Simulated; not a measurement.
# CdGa2F4, a composed functional: a self-consistent calculation at fixed positions

Program: an electronic-structure code (development build), plane waves with its own PAW datasets. The cell is a known structure type with other elements put in, then strained and with its atoms displaced. It was generated, and needn't be a real material.

## Input

Lengths are in Å, energies in eV and positions fractional. Keys for the starting density, mixing and convergence are left out.

```yaml
crystal:
  lattice:
    - [0.065158, 5.062819, 0.11641]
    - [4.916612, 0.065158, -0.041364]
    - [2.530973, 2.45117, -4.755934]
  atoms:
    - { symbol: Cd, position: [0.004006, 0.995025, 0.008766] }
    - { symbol: Ga, position: [0.761726, 0.230009, 0.482793] }
    - { symbol: Ga, position: [0.483725, 0.524854, 0.005434] }
    - { symbol: F, position: [0.408448, 0.38165, 0.737874] }
    - { symbol: F, position: [0.57603, 0.10711, 0.269946] }
    - { symbol: F, position: [0.85764, 0.878981, 0.724035] }
    - { symbol: F, position: [0.15289, 0.597049, 0.267625] }
kpoints:
  mp_grid: { grid: [3, 3, 2], shift: [0, 0, 0] }
magnetization:
  spin_polarized: false
scf:
  occupations: { method: fermi_dirac }
hamiltonian:
  pseudopotentials: { kind: paw }
  xc: { preset: r2scan0, exx: 0.352 }
basis:
  ecutwfc: 500
```

## Result

The hybrid ran on the mesh above. Its free energy and density were then corrected to a 4×4×4 mesh, by adding the change that an r2SCAN run showed between the two meshes.

- Free energy: -19079.8920 eV per cell, -2725.6989 eV per atom (its zero depends on the PAW datasets)
- Valence electrons: 74
- k-points at the start of the run: 10
- Spin: not polarised

Electrons near each atom are the smooth valence density's integral over a sphere (radii in Å: Cd 1.40, Ga 1.40, F 0.96). The spheres may overlap, only waves up to 11 Å⁻¹ are summed, and the values aren't ionic charges.

| Atom | Electrons |
|---|---|
| Cd 1 | 18.48 |
| Ga 2 | 11.98 |
| Ga 3 | 11.98 |
| F 4 | 6.74 |
| F 5 | 6.75 |
| F 6 | 6.79 |
| F 7 | 6.78 |

Long-wave Fourier components of the smooth valence density, as its integral over the cell times exp(-iG·r), in electrons:

| h k l | d, Å | Re | Im |
|---|---|---|---|
| 0 0 1 | 4.789 | 13.6 | -2.55 |
| 1 0 0 | 4.561 | 3.10 | 8.33 |
| 0 1 1 | 4.404 | 2.54 | 11.7 |
| 1 0 1 | 4.388 | 2.40 | -12.3 |
| 0 1 0 | 4.342 | 6.59 | -8.45 |
| 1 1 1 | 3.573 | 14.8 | -2.49 |
| 1 -1 0 | 3.478 | 14.7 | 4.22 |
| 1 1 0 | 2.892 | 29.6 | 20.9 |
| 1 -1 -1 | 2.876 | 28.9 | -21.2 |
| 1 1 2 | 2.836 | 31.4 | -20.8 |
| 1 0 -1 | 2.759 | 5.58 | -9.90 |
| 1 -1 1 | 2.756 | 30.5 | 20.1 |
| 0 1 2 | 2.699 | 8.24 | -7.29 |
| 0 1 -1 | 2.656 | 3.82 | 10.2 |

This state isn't known to be the ground state.
